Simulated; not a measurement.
# F6BaSi, r2SCAN: a self-consistent calculation at fixed positions

Program: an electronic-structure code (development build), plane waves with its own PAW datasets. The cell is a known structure type with other elements put in, at an estimated volume. It was generated, and needn't be a real material.

## Input

Lengths are in Å, energies in eV and positions fractional. Keys for the starting density, mixing and convergence are left out.

```yaml
crystal:
  lattice:
    - [4.735747, 0.0, 0.0]
    - [-0.563193, 4.702141, 0.0]
    - [-0.563193, -0.634676, 4.65911]
  atoms:
    - { symbol: F, position: [0.272, 0.272, 0.861] }
    - { symbol: F, position: [0.861, 0.272, 0.272] }
    - { symbol: F, position: [0.272, 0.861, 0.272] }
    - { symbol: F, position: [0.728, 0.728, 0.139] }
    - { symbol: F, position: [0.728, 0.139, 0.728] }
    - { symbol: F, position: [0.139, 0.728, 0.728] }
    - { symbol: Ba, position: [0.5, 0.5, 0.5] }
    - { symbol: Si, position: [0.0, 0.0, 0.0] }
kpoints:
  mp_grid: { grid: [4, 4, 4], shift: [0.5, 0.5, 0.5] }
magnetization:
  spin_polarized: false
scf:
  occupations: { method: fermi_dirac, width: 0.0591 }
  lower_state_search: "off"
hamiltonian:
  pseudopotentials: { kind: paw }
  xc: r2scan
basis:
  ecutwfc: 500
```

## Result

- Free energy: -11469.9371 eV per cell, -1433.7421 eV per atom (its zero depends on the PAW datasets)
- Energy extrapolated to zero smearing: -11469.9371 eV per cell
- Valence electrons: 56
- k-points at the start of the run: 10
- Spin: not polarised

Electrons near each atom are the smooth valence density's integral over a sphere (radii in Å: F 0.96, Ba 1.40, Si 1.40). The spheres may overlap, only waves up to 11 Å⁻¹ are summed, and the values aren't ionic charges.

| Atom | Electrons |
|---|---|
| F 1 | 6.73 |
| F 2 | 6.73 |
| F 3 | 6.73 |
| F 4 | 6.73 |
| F 5 | 6.73 |
| F 6 | 6.73 |
| Ba 7 | 7.46 |
| Si 8 | 3.82 |

Long-wave Fourier components of the smooth valence density, as its integral over the cell times exp(-iG·r), in electrons:

| h k l | d, Å | Re | Im |
|---|---|---|---|
| 0 0 1 | 4.659 | 0.52 | 0.00 |
| 0 1 0 | 4.659 | 0.52 | 0.00 |
| 1 0 0 | 4.659 | 0.52 | 0.00 |
| 0 1 -1 | 3.542 | -2.67 | 0.00 |
| 1 -1 0 | 3.542 | -2.67 | 0.00 |
| 1 0 -1 | 3.542 | -2.67 | 0.00 |
| 0 1 1 | 3.092 | 8.71 | 0.00 |
| 1 0 1 | 3.092 | 8.71 | 0.00 |
| 1 1 0 | 3.092 | 8.71 | 0.00 |
| 1 1 -1 | 2.820 | 6.73 | 0.00 |
| 1 -1 1 | 2.820 | 6.73 | 0.00 |
| 1 -1 -1 | 2.820 | 6.73 | 0.00 |
| 1 1 1 | 2.387 | -25.1 | 0.00 |
| 0 0 2 | 2.330 | -17.3 | 0.00 |

This state isn't known to be the ground state.
